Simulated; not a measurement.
# Ti4S4, PBE: a self-consistent calculation at fixed positions

Program: an electronic-structure code (development build), plane waves with its own PAW datasets. The cell is strained, with displaced atoms. It was generated, and needn't be a real material.

## Input

Lengths are in Å, energies in eV and positions fractional. Keys for the starting density, mixing and convergence are left out.

```yaml
crystal:
  lattice:
    - [4.89297, 2.83595, 0.017431]
    - [-1.615683, 2.809437, -0.002602]
    - [3.273935, 0.018695, 6.386976]
  atoms:
    - { symbol: Ti, position: [0.037235, 0.678892, 0.260401] }
    - { symbol: Ti, position: [0.532827, 0.054608, 0.220648] }
    - { symbol: Ti, position: [0.460349, 0.865032, 0.733584] }
    - { symbol: Ti, position: [0.976571, 0.381781, 0.74249] }
    - { symbol: S, position: [0.011992, 0.007668, 0.002972] }
    - { symbol: S, position: [0.478309, 0.492317, 0.005725] }
    - { symbol: S, position: [0.242487, 0.784612, 0.502358] }
    - { symbol: S, position: [0.741242, 0.260747, 0.532436] }
kpoints:
  mp_grid: { grid: [4, 6, 3], shift: [0.5, 0.0, 0.0] }
magnetization:
  spin_polarized: false
scf:
  occupations: { method: fermi_dirac }
  lower_state_search: "off"
hamiltonian:
  pseudopotentials: { kind: paw }
  xc: pbe
basis:
  ecutwfc: 420
```

## Result

- Free energy: -13615.7237 eV per cell, -1701.9655 eV per atom (its zero depends on the PAW datasets)
- Energy extrapolated to zero smearing: -13615.6282 eV per cell
- Valence electrons: 72
- k-points at the start of the run: 36
- Spin: not polarised

Electrons near each atom are the smooth valence density's integral over a sphere (radii in Å: Ti 1.40, S 1.32). The spheres may overlap, only waves up to 11 Å⁻¹ are summed, and the values aren't ionic charges.

| Atom | Electrons |
|---|---|
| Ti 1 | 11.18 |
| Ti 2 | 11.21 |
| Ti 3 | 11.33 |
| Ti 4 | 11.23 |
| S 5 | 5.65 |
| S 6 | 5.75 |
| S 7 | 5.76 |
| S 8 | 5.76 |

Long-wave Fourier components of the smooth valence density, as its integral over the cell times exp(-iG·r), in electrons:

| h k l | d, Å | Re | Im |
|---|---|---|---|
| 0 0 1 | 6.377 | -0.24 | 0.96 |
| 1 0 1 | 5.182 | -2.04 | 0.01 |
| 1 0 0 | 5.158 | 0.13 | -2.26 |
| 1 0 2 | 3.408 | 1.00 | 5.14 |
| 1 0 -1 | 3.388 | -1.41 | -0.19 |
| 0 0 2 | 3.188 | -18.7 | -5.83 |
| 0 1 -1 | 3.142 | -3.53 | 2.85 |
| 0 1 0 | 3.140 | 3.77 | 4.56 |
| 2 0 1 | 2.828 | -2.02 | -0.34 |
| 1 1 0 | 2.816 | -5.61 | -1.52 |
| 1 -1 1 | 2.808 | -4.94 | -0.34 |
| 2 0 2 | 2.591 | -22.5 | -2.30 |
| 0 1 -2 | 2.579 | -0.33 | -1.35 |
| 2 0 0 | 2.579 | 23.2 | -0.76 |

This state isn't known to be the ground state.
